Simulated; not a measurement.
# Te4Sc4, r2SCAN: a self-consistent calculation at fixed positions

Program: an electronic-structure code (development build), plane waves with its own PAW datasets. The cell is a crystal's, with a point defect. It was generated, and needn't be a real material.

## Input

Lengths are in Å, energies in eV and positions fractional. Keys for the starting density, mixing and convergence are left out.

```yaml
crystal:
  lattice:
    - [6.200264, 3.532298, -0.000165]
    - [-2.073344, 3.543712, 0.024867]
    - [4.116354, 0.029402, 6.687007]
  atoms:
    - { symbol: Te, position: [0.002528, 0.996248, 0.99843] }
    - { symbol: Sc, position: [0.53258, 0.474787, 0.973947] }
    - { symbol: Sc, position: [0.23798, 0.760023, 0.511939] }
    - { symbol: Sc, position: [0.759485, 0.22631, 0.474653] }
    - { symbol: Te, position: [0.045683, 0.600257, 0.2558] }
    - { symbol: Te, position: [0.570044, 0.143074, 0.255786] }
    - { symbol: Te, position: [0.451529, 0.843866, 0.750395] }
    - { symbol: Sc, position: [0.970512, 0.365306, 0.7642] }
kpoints:
  mp_grid: { grid: [3, 5, 3], shift: [0.0, 0.5, 0.5] }
magnetization:
  spin_polarized: false
scf:
  occupations: { method: methfessel_paxton, width: 0.0776 }
  lower_state_search: "off"
hamiltonian:
  pseudopotentials: { kind: paw }
  xc: r2scan
basis:
  ecutwfc: 500
```

## Result

- Free energy: -36543.7195 eV per cell, -4567.9649 eV per atom (its zero depends on the PAW datasets)
- Energy extrapolated to zero smearing: -36543.7194 eV per cell
- Valence electrons: 108
- k-points at the start of the run: 23
- Spin: not polarised

Electrons near each atom are the smooth valence density's integral over a sphere (radii in Å: Te 1.40, Sc 1.40). The spheres may overlap, only waves up to 11 Å⁻¹ are summed, and the values aren't ionic charges.

| Atom | Electrons |
|---|---|
| Te 1 | 14.36 |
| Sc 2 | 9.53 |
| Sc 3 | 9.59 |
| Sc 4 | 9.66 |
| Te 5 | 14.34 |
| Te 6 | 14.35 |
| Te 7 | 14.31 |
| Sc 8 | 9.72 |

Long-wave Fourier components of the smooth valence density, as the integral over the cell of the density times exp(-iG·r), in electrons:

| h k l | d, Å | Re | Im |
|---|---|---|---|
| 0 0 1 | 6.699 | 4.35 | -3.61 |
| 1 0 1 | 6.298 | 10.5 | -4.37 |
| 1 0 0 | 6.298 | 2.80 | 1.28 |
| 0 1 0 | 3.938 | 4.56 | 0.61 |
| 0 1 -1 | 3.912 | 9.51 | -3.58 |
| 1 0 2 | 3.786 | 3.82 | 0.55 |
| 1 0 -1 | 3.786 | -1.36 | 6.57 |
| 1 -1 1 | 3.576 | 12.8 | 4.85 |
| 2 0 1 | 3.568 | 9.26 | -0.76 |
| 1 1 0 | 3.541 | 16.5 | 2.99 |
| 0 0 2 | 3.350 | -7.72 | 6.46 |
| 1 -1 0 | 3.169 | -28.0 | 0.16 |
| 2 0 2 | 3.149 | -24.6 | 5.39 |
| 2 0 0 | 3.149 | 31.4 | -8.02 |

This state isn't known to be the ground state.
